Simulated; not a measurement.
# NiCr2S4, r2SCAN with spin-orbit coupling: a self-consistent calculation at fixed positions

Program: an electronic-structure code (development build), plane waves with its own PAW datasets. The cell is strained, with displaced atoms. It was generated, and needn't be a real material.

## Input

Lengths are in Å, energies in eV and positions fractional. Keys for the starting density, mixing and convergence are left out.

```yaml
crystal:
  lattice:
    - [0.001956, 3.33972, 0.007218]
    - [5.856007, 0.003397, 0.015577]
    - [-2.841003, 1.656466, -5.451514]
  atoms:
    - { symbol: Ni, position: [0.502552, 0.506308, 0.00254], spin: 2, spin_axis: [-0.44623, 0.26018, -0.85626] }
    - { symbol: Cr, position: [0.239925, 0.779272, 0.52552], spin: -3, spin_axis: [-0.44623, 0.26018, -0.85626] }
    - { symbol: Cr, position: [0.751545, 0.243793, 0.482227], spin: 3, spin_axis: [-0.44623, 0.26018, -0.85626] }
    - { symbol: S, position: [0.867874, 0.472771, 0.254528] }
    - { symbol: S, position: [0.127743, 0.518456, 0.741838] }
    - { symbol: S, position: [0.380623, 0.940948, 0.237392] }
    - { symbol: S, position: [0.626936, 0.061027, 0.774081] }
kpoints:
  mp_grid: { grid: [6, 4, 4], shift: [0.5, 0.5, 0.5] }
magnetization:
  noncollinear: true
  spin_orbit: true
scf:
  occupations: { method: fermi_dirac, width: 0.0188 }
hamiltonian:
  pseudopotentials: { kind: paw_fr }
  xc: r2scan
basis:
  ecutwfc: 500
```

## Result

- Free energy: -16235.0431 eV per cell, -2319.2919 eV per atom (its zero depends on the PAW datasets)
- Energy extrapolated to zero smearing: -16235.0431 eV per cell
- Valence electrons: 70
- k-points at the start of the run: 96
- Spin: spinor wavefunctions
- Total spin moment of the cell: about (-0.9, 0.5, -1.7) μB

Electrons near each atom are the smooth valence density's integral over a sphere (radii in Å: Ni 1.38, Cr 1.40, S 1.32). The spheres may overlap, only waves up to 11 Å⁻¹ are summed, and the values aren't ionic charges. The spin moments are the program's own, under a smooth weight round each atom that overlaps its neighbours', so an atom can show some of a neighbour's spin and they needn't add up to the total.

| Atom | Electrons | Spin moment (x, y, z), μB |
|---|---|---|
| Ni 1 | 17.87 | -0.55, 0.32, -1.05 |
| Cr 2 | 13.49 | 1.09, -0.64, 2.09 |
| Cr 3 | 13.54 | -1.19, 0.69, -2.28 |
| S 4 | 5.58 | -0.06, 0.03, -0.11 |
| S 5 | 5.61 | -0.08, 0.04, -0.15 |
| S 6 | 5.53 | -0.05, 0.03, -0.10 |
| S 7 | 5.51 | -0.02, 0.01, -0.04 |

Long-wave Fourier components of the smooth valence density, as the integral over the cell of the density times exp(-iG·r), in electrons:

| h k l | d, Å | Re | Im |
|---|---|---|---|
| 0 0 1 | 5.447 | -6.98 | 0.27 |
| 0 1 0 | 5.186 | -13.9 | 0.15 |
| 0 1 -1 | 5.130 | -16.2 | 0.30 |
| 1 0 0 | 3.197 | -13.4 | 0.41 |
| 1 0 1 | 3.189 | -12.4 | 0.82 |
| 0 1 1 | 3.105 | -16.3 | 1.08 |
| 0 1 -2 | 3.068 | -16.7 | -0.16 |
| 0 2 -1 | 2.928 | 26.9 | -3.20 |
| 1 1 0 | 2.902 | 26.7 | -1.64 |
| 1 -1 1 | 2.900 | 26.2 | 1.61 |
| 0 0 2 | 2.724 | 21.0 | -1.03 |
| 0 2 0 | 2.593 | 2.90 | 1.59 |
| 1 -1 0 | 2.571 | -10.5 | -1.24 |
| 0 2 -2 | 2.565 | -11.0 | 0.69 |

This state isn't known to be the ground state.
